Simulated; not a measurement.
# SiN, PBEsol: a self-consistent calculation at fixed positions

Program: an electronic-structure code (development build), plane waves with its own PAW datasets. The cell is a known structure type with other elements put in, then strained and with its atoms displaced. It was generated, and needn't be a real material.

## Input

Lengths are in Å, energies in eV and positions fractional. Keys for the starting density, mixing and convergence are left out.

```yaml
crystal:
  lattice:
    - [-0.00112, 2.088829, 2.081292]
    - [2.081819, 0.0075, 2.072671]
    - [2.073371, 2.071761, 0.015948]
  atoms:
    - { symbol: Si, position: [0.518322, 0.479188, 0.476106] }
    - { symbol: "N", position: [0.0216, 0.966512, 0.002344] }
kpoints:
  mp_grid: { grid: [7, 7, 7], shift: [0.0, 0.5, 0.5] }
magnetization:
  spin_polarized: false
scf:
  occupations: { method: fermi_dirac }
  lower_state_search: "off"
hamiltonian:
  pseudopotentials: { kind: paw }
  xc: pbesol
basis:
  ecutwfc: 420
```

## Result

- Free energy: -999.4557 eV per cell, -499.7278 eV per atom (its zero depends on the PAW datasets)
- Energy extrapolated to zero smearing: -999.4458 eV per cell
- Valence electrons: 9
- k-points at the start of the run: 172
- Spin: not polarised

Electrons near each atom are the smooth valence density's integral over a sphere (radii in Å: Si 1.40, N 1.02). The spheres may overlap, only waves up to 11 Å⁻¹ are summed, and the values aren't ionic charges.

| Atom | Electrons |
|---|---|
| Si 1 | 4.10 |
| N 2 | 5.02 |

Long-wave Fourier components of the smooth valence density, as its integral over the cell times exp(-iG·r), in electrons:

| h k l | d, Å | Re | Im |
|---|---|---|---|
| 1 0 0 | 2.406 | 2.26 | -0.32 |
| 1 1 1 | 2.404 | 2.28 | 0.10 |
| 0 1 0 | 2.393 | 2.22 | 0.51 |
| 0 0 1 | 2.380 | 2.28 | -0.09 |
| 0 1 1 | 2.078 | 2.31 | 0.46 |
| 1 0 1 | 2.076 | 2.33 | -0.35 |
| 1 1 0 | 2.069 | 2.33 | 0.17 |
| 2 1 1 | 1.474 | 0.77 | -0.08 |
| 1 -1 0 | 1.472 | 0.71 | -0.28 |
| 1 2 1 | 1.469 | 0.73 | 0.20 |
| 1 1 2 | 1.466 | 0.76 | -0.02 |
| 1 0 -1 | 1.464 | 0.74 | -0.06 |
| 0 1 -1 | 1.457 | 0.70 | 0.21 |
| 2 0 1 | 1.257 | 0.64 | -0.14 |

This state isn't known to be the ground state.
